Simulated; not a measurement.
# Li4Be4B4O12F, r2SCAN: a self-consistent calculation at fixed positions

Program: an electronic-structure code (development build), plane waves with its own PAW datasets. The cell is a crystal's, with a point defect. It was generated, and needn't be a real material.

## Input

Lengths are in Å, energies in eV and positions fractional. Keys for the starting density, mixing and convergence are left out.

```yaml
crystal:
  lattice:
    - [2.619219, -1.751839, -5.455969]
    - [2.217707, 4.060135, 0.25908]
    - [4.30276, -2.364995, 5.473392]
  atoms:
    - { symbol: Li, position: [0.288761, 0.610774, 0.45568] }
    - { symbol: Li, position: [0.778586, 0.066832, 0.953685] }
    - { symbol: Li, position: [0.202785, 0.92466, 0.042515] }
    - { symbol: Li, position: [0.716568, 0.427396, 0.548674] }
    - { symbol: Be, position: [0.016437, 0.084764, 0.340289] }
    - { symbol: Be, position: [0.515015, 0.581584, 0.856491] }
    - { symbol: Be, position: [0.483692, 0.428452, 0.148893] }
    - { symbol: Be, position: [0.982875, 0.925389, 0.65169] }
    - { symbol: B, position: [0.404864, 0.066415, 0.671912] }
    - { symbol: B, position: [0.918851, 0.570781, 0.169279] }
    - { symbol: B, position: [0.099759, 0.423774, 0.842771] }
    - { symbol: B, position: [0.586212, 0.891834, 0.325744] }
    - { symbol: O, position: [0.474407, 0.350615, 0.673369] }
    - { symbol: O, position: [0.966332, 0.855618, 0.16946] }
    - { symbol: O, position: [0.040497, 0.140591, 0.840761] }
    - { symbol: O, position: [0.53856, 0.642901, 0.331236] }
    - { symbol: O, position: [0.037649, 0.370236, 0.296297] }
    - { symbol: O, position: [0.521721, 0.884728, 0.774588] }
    - { symbol: O, position: [0.461745, 0.109456, 0.203192] }
    - { symbol: O, position: [0.955213, 0.608505, 0.702853] }
    - { symbol: O, position: [0.283133, 0.547667, 0.966164] }
    - { symbol: O, position: [0.793259, 0.012848, 0.455489] }
    - { symbol: O, position: [0.201039, 0.960626, 0.538971] }
    - { symbol: O, position: [0.716808, 0.469128, 0.0336] }
    - { symbol: F, position: [0.817287, 0.701971, 0.364672] }
kpoints:
  mp_grid: { grid: [3, 4, 3], shift: [0.5, 0.0, 0.0] }
magnetization:
  spin_polarized: false
scf:
  occupations: { method: fermi_dirac }
  lower_state_search: "off"
hamiltonian:
  pseudopotentials: { kind: paw }
  xc: r2scan
basis:
  ecutwfc: 500
```

## Result

- Free energy: -9473.0696 eV per cell, -378.9228 eV per atom (its zero depends on the PAW datasets)
- Energy extrapolated to zero smearing: -9472.9754 eV per cell
- Valence electrons: 111
- k-points at the start of the run: 19
- Spin: not polarised

Electrons near each atom are the smooth valence density's integral over a sphere (radii in Å: Li 1.40, Be 1.31, B 1.15, O 0.95, F 0.96). The spheres may overlap, only waves up to 11 Å⁻¹ are summed, and the values aren't ionic charges.

| Atom | Electrons |
|---|---|
| Li 1 | 3.52 |
| Li 2 | 3.55 |
| Li 3 | 4.06 |
| Li 4 | 4.07 |
| Be 5 | 5.31 |
| Be 6 | 4.32 |
| Be 7 | 4.31 |
| Be 8 | 4.48 |
| B 9 | 6.02 |
| B 10 | 5.48 |
| B 11 | 5.48 |
| B 12 | 6.15 |
| O 13 | 5.99 |
| O 14 | 6.07 |
| O 15 | 6.02 |
| O 16 | 6.27 |
| O 17 | 6.08 |
| O 18 | 6.15 |
| O 19 | 5.96 |
| O 20 | 5.98 |
| O 21 | 6.04 |
| O 22 | 5.95 |
| O 23 | 5.99 |
| O 24 | 5.98 |
| F 25 | 6.94 |

Long-wave Fourier components of the smooth valence density, as its integral over the cell times exp(-iG·r), in electrons:

| h k l | d, Å | Re | Im |
|---|---|---|---|
| 0 0 1 | 6.986 | -4.22 | -5.16 |
| 1 0 0 | 5.965 | 3.50 | 5.58 |
| 1 0 -1 | 5.445 | -8.84 | -1.70 |
| 0 1 0 | 4.613 | -1.12 | 7.91 |
| 1 0 1 | 3.969 | 9.41 | -7.01 |
| 0 1 1 | 3.870 | 1.55 | -4.11 |
| 0 1 -1 | 3.829 | -11.8 | -6.04 |
| 1 -1 0 | 3.809 | 6.89 | -4.86 |
| 1 -1 -1 | 3.680 | -2.20 | 7.14 |
| 1 0 -2 | 3.528 | 6.81 | -4.52 |
| 1 1 0 | 3.508 | -3.75 | -1.29 |
| 0 0 2 | 3.493 | -7.57 | 5.18 |
| 1 1 -1 | 3.379 | 3.42 | -4.17 |
| 2 0 -1 | 3.113 | -1.44 | -5.36 |

This state isn't known to be the ground state.
